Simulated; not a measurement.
# Co2N4C2, a composed functional: a self-consistent calculation at fixed positions

Program: an electronic-structure code (development build), plane waves with its own PAW datasets. The cell is strained, with displaced atoms. It was generated, and needn't be a real material.

## Input

Lengths are in Å, energies in eV and positions fractional. Keys for the starting density, mixing and convergence are left out.

```yaml
crystal:
  lattice:
    - [1.592028, 2.828206, 0.12192]
    - [-1.620187, 2.844464, 0.079972]
    - [0.122598, 0.340668, 9.223998]
  atoms:
    - { symbol: Co, position: [0.991696, 0.009151, 0.497203] }
    - { symbol: Co, position: [0.99418, 0.009168, 0.997203] }
    - { symbol: "N", position: [0.668781, 0.662023, 0.380849] }
    - { symbol: "N", position: [0.328488, 0.334095, 0.874709] }
    - { symbol: "N", position: [0.650993, 0.683071, 0.120407] }
    - { symbol: "N", position: [0.33952, 0.342585, 0.619089] }
    - { symbol: C, position: [0.675668, 0.669655, 0.253458] }
    - { symbol: C, position: [0.331872, 0.339368, 0.747162] }
kpoints:
  mp_grid: { grid: [6, 6, 2], shift: [0.5, 0.5, 0.5] }
magnetization:
  spin_polarized: false
scf:
  occupations: { method: fermi_dirac }
  lower_state_search: "off"
hamiltonian:
  pseudopotentials: { kind: paw }
  xc: { exchange: rpbe, correlation: lda }
basis:
  ecutwfc: 420
```

## Result

- Free energy: -12400.2822 eV per cell, -1550.0353 eV per atom (its zero depends on the PAW datasets)
- Energy extrapolated to zero smearing: -12400.1973 eV per cell
- Valence electrons: 62
- k-points at the start of the run: 36
- Spin: not polarised

Electrons near each atom are the smooth valence density's integral over a sphere (radii in Å: Co 1.39, N 1.02, C 1.06). The spheres may overlap, only waves up to 11 Å⁻¹ are summed, and the values aren't ionic charges.

| Atom | Electrons |
|---|---|
| Co 1 | 16.53 |
| Co 2 | 16.43 |
| N 3 | 5.50 |
| N 4 | 5.48 |
| N 5 | 5.35 |
| N 6 | 5.48 |
| C 7 | 5.44 |
| C 8 | 5.63 |

Long-wave Fourier components of the smooth valence density, as the integral over the cell of the density times exp(-iG·r), in electrons:

| h k l | d, Å | Re | Im |
|---|---|---|---|
| 0 0 1 | 9.204 | -0.30 | 0.11 |
| 0 0 2 | 4.602 | 24.3 | 1.04 |
| 0 0 3 | 3.068 | -0.12 | -0.21 |
| 1 1 0 | 2.830 | 15.9 | -0.10 |
| 0 1 0 | 2.807 | 15.7 | -1.16 |
| 1 0 0 | 2.780 | 15.5 | 0.96 |
| 1 1 1 | 2.762 | -11.4 | -0.11 |
| 1 0 1 | 2.705 | 10.8 | -0.36 |
| 0 1 1 | 2.694 | 11.3 | -0.28 |
| 0 1 -1 | 2.676 | -10.3 | 0.51 |
| 1 1 -1 | 2.652 | 10.5 | -0.57 |
| 1 0 -1 | 2.618 | -10.4 | -0.38 |
| 1 1 2 | 2.493 | 24.5 | -0.03 |
| 1 0 2 | 2.444 | 23.4 | 2.33 |

This state isn't known to be the ground state. Spin polarisation was switched off, and a magnetic state may lie much lower.
